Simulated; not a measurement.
# Co2Dy2Si4, a composed functional +U: a self-consistent calculation at fixed positions

Program: an electronic-structure code (development build), plane waves with its own PAW datasets. The cell matches entry 1541018 of the Crystallography Open Database, at 0.983 times its volume per atom.

## Input

Lengths are in Å, energies in eV and positions fractional. Keys for the starting density, mixing and convergence are left out.

```yaml
crystal:
  lattice:
    - [1.9825575, 8.06594669, 0.0]
    - [1.9825575, -8.06594669, 0.0]
    - [0.0, 0.0, -3.91937896]
  atoms:
    - { symbol: Co, position: [0.66, 0.34, 0.25] }
    - { symbol: Co, position: [0.34, 0.66, 0.75] }
    - { symbol: Dy, position: [0.102, 0.898, 0.75] }
    - { symbol: Dy, position: [0.898, 0.102, 0.25] }
    - { symbol: Si, position: [0.473, 0.527, 0.75] }
    - { symbol: Si, position: [0.527, 0.473, 0.25] }
    - { symbol: Si, position: [0.252, 0.748, 0.25] }
    - { symbol: Si, position: [0.748, 0.252, 0.75] }
kpoints:
  mp_grid: { grid: [5, 5, 5], shift: [0.0, 0.0, 0.0] }
magnetization:
  spin_polarized: true
scf:
  occupations: { method: fermi_dirac }
hamiltonian:
  pseudopotentials: { kind: paw }
  xc: { exchange: r2scan, correlation: pbe }
  hubbard:
    projectors: all-electron-ortho-atomic
    sites: [{ species: Co, l: d, u: 7.27, j: 0.62 }]
basis:
  ecutwfc: 500
```

## Result

- Free energy: -34049.9016 eV per cell, -4256.2377 eV per atom (its zero depends on the PAW datasets)
- Energy extrapolated to zero smearing: -34049.8416 eV per cell
- Valence electrons: 90
- k-points at the start of the run: 27
- Spin: collinear
- Total spin moment of the cell: about 13.4 μB

Electrons near each atom are the smooth valence density's integral over a sphere (radii in Å: Co 1.39, Dy 1.40, Si 1.40). The spheres may overlap, only waves up to 11 Å⁻¹ are summed, and the values aren't ionic charges. The spin moments are the program's own, from other spheres that don't overlap.

| Atom | Electrons | Spin moment, μB |
|---|---|---|
| Co 1 | 17.03 | 1.73 |
| Co 2 | 17.03 | 1.73 |
| Dy 3 | 17.89 | 4.85 |
| Dy 4 | 17.89 | 4.85 |
| Si 5 | 4.21 | -0.03 |
| Si 6 | 4.21 | -0.03 |
| Si 7 | 3.56 | -0.05 |
| Si 8 | 3.56 | -0.05 |

Long-wave Fourier components of the smooth valence density, as its integral over the cell times exp(-iG·r), in electrons:

| h k l | d, Å | Re | Im |
|---|---|---|---|
| 1 -1 0 | 8.066 | -3.60 | 0.00 |
| 2 -2 0 | 4.033 | -36.3 | 0.00 |
| 0 1 0 | 3.850 | 4.62 | 0.00 |
| 1 0 0 | 3.850 | 4.62 | 0.00 |
| 1 -1 1 | 3.525 | 1.10 | 0.00 |
| 1 -1 -1 | 3.525 | -1.10 | 0.00 |
| 1 -2 0 | 3.191 | 14.6 | 0.00 |
| 2 -1 0 | 3.191 | 14.6 | 0.00 |
| 2 -2 1 | 2.811 | 30.6 | 0.00 |
| 2 -2 -1 | 2.811 | -30.6 | 0.00 |
| 0 1 1 | 2.747 | -33.0 | 0.00 |
| 0 1 -1 | 2.747 | 33.0 | 0.00 |
| 1 0 1 | 2.747 | 33.0 | 0.00 |
| 1 0 -1 | 2.747 | -33.0 | 0.00 |

This state isn't known to be the ground state. An open f shell has many self-consistent states, and a run often ends in a higher one.
